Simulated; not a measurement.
# C4O4, PBE: a self-consistent calculation at fixed positions

Program: an electronic-structure code (development build), plane waves with its own PAW datasets. The cell is strained, with displaced atoms. It was generated, and needn't be a real material.

## Input

Lengths are in Å, energies in eV and positions fractional. Keys for the starting density, mixing and convergence are left out.

```yaml
crystal:
  lattice:
    - [5.6419482, -0.02141124, 0.00312917]
    - [-0.02141124, 5.67496941, -0.02747883]
    - [0.00312917, -0.02747883, 5.66335328]
  atoms:
    - { symbol: C, position: [0.96248782, 0.96602032, 0.9646081] }
    - { symbol: C, position: [0.52301089, 0.06093927, 0.46073537] }
    - { symbol: C, position: [0.48164195, 0.53702391, 0.02804159] }
    - { symbol: C, position: [0.03690168, 0.44114736, 0.5373926] }
    - { symbol: O, position: [0.06748867, 0.07246607, 0.09249616] }
    - { symbol: O, position: [0.4393218, 0.93659793, 0.56310676] }
    - { symbol: O, position: [0.57602604, 0.45631441, 0.91507452] }
    - { symbol: O, position: [0.96248523, 0.57093696, 0.43590638] }
kpoints:
  mp_grid: { grid: [3, 3, 3], shift: [0.0, 0.0, 0.5] }
magnetization:
  spin_polarized: false
scf:
  occupations: { method: fermi_dirac }
  lower_state_search: "off"
hamiltonian:
  pseudopotentials: { kind: paw }
  xc: pbe
basis:
  ecutwfc: 420
```

## Result

- Free energy: -3261.6517 eV per cell, -407.7065 eV per atom (its zero depends on the PAW datasets)
- Energy extrapolated to zero smearing: -3261.6517 eV per cell
- Valence electrons: 40
- k-points at the start of the run: 14
- Spin: not polarised

Electrons near each atom are the smooth valence density's integral over a sphere (radii in Å: C 1.06, O 0.95). The spheres may overlap, only waves up to 11 Å⁻¹ are summed, and the values aren't ionic charges.

| Atom | Electrons |
|---|---|
| C 1 | 4.87 |
| C 2 | 5.36 |
| C 3 | 5.88 |
| C 4 | 5.35 |
| O 5 | 6.04 |
| O 6 | 6.21 |
| O 7 | 6.40 |
| O 8 | 6.21 |

Long-wave Fourier components of the smooth valence density, as its integral over the cell times exp(-iG·r), in electrons:

| h k l | d, Å | Re | Im |
|---|---|---|---|
| 0 1 0 | 5.675 | -0.29 | -0.40 |
| 0 0 1 | 5.663 | -0.77 | -0.18 |
| 1 0 0 | 5.642 | 0.21 | -0.41 |
| 0 1 -1 | 4.028 | -0.10 | -1.85 |
| 1 -1 0 | 4.016 | 0.22 | -4.17 |
| 1 0 1 | 3.999 | -1.43 | -4.36 |
| 1 0 -1 | 3.995 | 0.80 | 7.19 |
| 0 1 1 | 3.989 | -1.00 | -4.78 |
| 1 1 0 | 3.986 | -0.19 | -5.25 |
| 1 -1 1 | 3.288 | 23.0 | -0.70 |
| 1 1 -1 | 3.269 | 21.7 | -2.79 |
| 1 -1 -1 | 3.264 | 22.6 | 1.01 |
| 1 1 1 | 3.250 | 22.2 | -0.70 |
| 0 2 0 | 2.837 | 18.2 | -1.50 |

This state isn't known to be the ground state.
